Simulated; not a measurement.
# Cu2Ga2Se4, PBE: a self-consistent calculation at fixed positions

Program: an electronic-structure code (development build), plane waves with its own PAW datasets. The cell is strained, with displaced atoms. It was generated, and needn't be a real material.

## Input

Lengths are in Å, energies in eV and positions fractional. Keys for the starting density, mixing and convergence are left out.

```yaml
crystal:
  lattice:
    - [-0.05152, 5.440252, 0.123332]
    - [5.744343, -0.05152, 0.176128]
    - [2.67361, 2.573362, -5.185671]
  atoms:
    - { symbol: Cu, position: [0.993353, 0.999087, 0.996612] }
    - { symbol: Cu, position: [0.744356, 0.250181, 0.500802] }
    - { symbol: Ga, position: [0.507738, 0.503557, 0.000539] }
    - { symbol: Ga, position: [0.245981, 0.749422, 0.502358] }
    - { symbol: Se, position: [0.374987, 0.370291, 0.750654] }
    - { symbol: Se, position: [0.627485, 0.125915, 0.244511] }
    - { symbol: Se, position: [0.881454, 0.870614, 0.745413] }
    - { symbol: Se, position: [0.12909, 0.619967, 0.243008] }
kpoints:
  mp_grid: { grid: [4, 4, 4], shift: [0.5, 0.5, 0.5] }
magnetization:
  spin_polarized: false
scf:
  occupations: { method: fermi_dirac }
  lower_state_search: "off"
hamiltonian:
  pseudopotentials: { kind: paw }
  xc: pbe
basis:
  ecutwfc: 420
```

## Result

- Free energy: -42695.8999 eV per cell, -5336.9875 eV per atom (its zero depends on the PAW datasets)
- Energy extrapolated to zero smearing: -42695.8995 eV per cell
- Valence electrons: 128
- k-points at the start of the run: 32
- Spin: not polarised

Electrons near each atom are the smooth valence density's integral over a sphere (radii in Å: Cu 1.40, Ga 1.40, Se 1.40). The spheres may overlap, only waves up to 11 Å⁻¹ are summed, and the values aren't ionic charges.

| Atom | Electrons |
|---|---|
| Cu 1 | 18.72 |
| Cu 2 | 18.70 |
| Ga 3 | 12.27 |
| Ga 4 | 12.24 |
| Se 5 | 15.20 |
| Se 6 | 15.22 |
| Se 7 | 15.26 |
| Se 8 | 15.21 |

Long-wave Fourier components of the smooth valence density, as its integral over the cell times exp(-iG·r), in electrons:

| h k l | d, Å | Re | Im |
|---|---|---|---|
| 0 0 1 | 5.323 | 0.74 | 0.59 |
| 0 1 0 | 5.189 | 5.64 | -6.10 |
| 1 0 0 | 4.934 | 5.97 | 6.76 |
| 0 1 1 | 4.920 | 5.25 | 6.87 |
| 1 0 1 | 4.753 | 6.46 | -4.30 |
| 1 -1 0 | 3.986 | -0.02 | -0.89 |
| 1 1 1 | 3.905 | -0.07 | 0.01 |
| 1 1 0 | 3.270 | 49.1 | 46.8 |
| 1 -1 1 | 3.207 | 49.4 | 46.5 |
| 1 -1 -1 | 3.175 | 45.4 | -44.0 |
| 0 1 -1 | 3.108 | 5.73 | 5.10 |
| 1 1 2 | 3.040 | 49.7 | -42.8 |
| 1 0 -1 | 3.037 | 5.41 | -5.62 |
| 0 1 2 | 2.935 | 6.53 | -4.60 |

This state isn't known to be the ground state.
